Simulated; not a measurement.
# Yb2Cu2Ge2, r2SCAN: a self-consistent calculation at fixed positions

Program: an electronic-structure code (development build), plane waves with its own PAW datasets. The cell is a known structure type with other elements put in, at an estimated volume. It was generated, and needn't be a real material.

## Input

Lengths are in Å, energies in eV and positions fractional. Keys for the starting density, mixing and convergence are left out.

```yaml
crystal:
  lattice:
    - [2.069414, 3.584325, 0.0]
    - [-2.069414, 3.584325, 0.0]
    - [0.0, 0.0, 7.165282]
  atoms:
    - { symbol: Yb, position: [0.0, 0.0, 0.0] }
    - { symbol: Yb, position: [0.0, 0.0, 0.5] }
    - { symbol: Cu, position: [0.3333, 0.3334, 0.25] }
    - { symbol: Cu, position: [0.6666, 0.6667, 0.75] }
    - { symbol: Ge, position: [0.3333, 0.3334, 0.75] }
    - { symbol: Ge, position: [0.6666, 0.6667, 0.25] }
kpoints:
  mp_grid: { grid: [5, 5, 3], shift: [0.0, 0.0, 0.0] }
magnetization:
  spin_polarized: false
scf:
  occupations: { method: fermi_dirac, width: 0.0219 }
  lower_state_search: standard
hamiltonian:
  pseudopotentials: { kind: paw }
  xc: r2scan
basis:
  ecutwfc: 500
```

## Result

- Free energy: -49483.4086 eV per cell, -8247.2348 eV per atom (its zero depends on the PAW datasets)
- Energy extrapolated to zero smearing: -49483.4014 eV per cell
- Valence electrons: 114
- k-points at the start of the run: 18
- Spin: not polarised

Electrons near each atom are the smooth valence density's integral over a sphere (radii in Å: Yb 1.40, Cu 1.40, Ge 1.40). The spheres may overlap, only waves up to 11 Å⁻¹ are summed, and the values aren't ionic charges.

| Atom | Electrons |
|---|---|
| Yb 1 | 22.15 |
| Yb 2 | 22.15 |
| Cu 3 | 18.85 |
| Cu 4 | 18.85 |
| Ge 5 | 13.30 |
| Ge 6 | 13.30 |

Long-wave Fourier components of the smooth valence density, as the integral over the cell of the density times exp(-iG·r), in electrons:

| h k l | d, Å | Re | Im |
|---|---|---|---|
| 0 1 0 | 3.584 | 9.72 | 0.01 |
| 1 0 0 | 3.584 | 9.72 | -0.01 |
| 1 1 0 | 3.584 | 9.72 | 0.00 |
| 0 0 2 | 3.583 | -16.6 | 0.00 |
| 0 1 1 | 3.206 | -8.50 | 0.00 |
| 0 1 -1 | 3.206 | 8.50 | 0.00 |
| 1 0 1 | 3.206 | -8.50 | 0.00 |
| 1 0 -1 | 3.206 | 8.50 | 0.00 |
| 1 1 1 | 3.206 | 8.50 | 0.00 |
| 1 1 -1 | 3.206 | -8.50 | 0.00 |
| 1 0 2 | 2.534 | 51.5 | 0.01 |
| 1 0 -2 | 2.534 | 51.5 | 0.01 |
| 0 1 2 | 2.534 | 51.5 | -0.01 |
| 0 1 -2 | 2.534 | 51.5 | -0.01 |

This state isn't known to be the ground state.
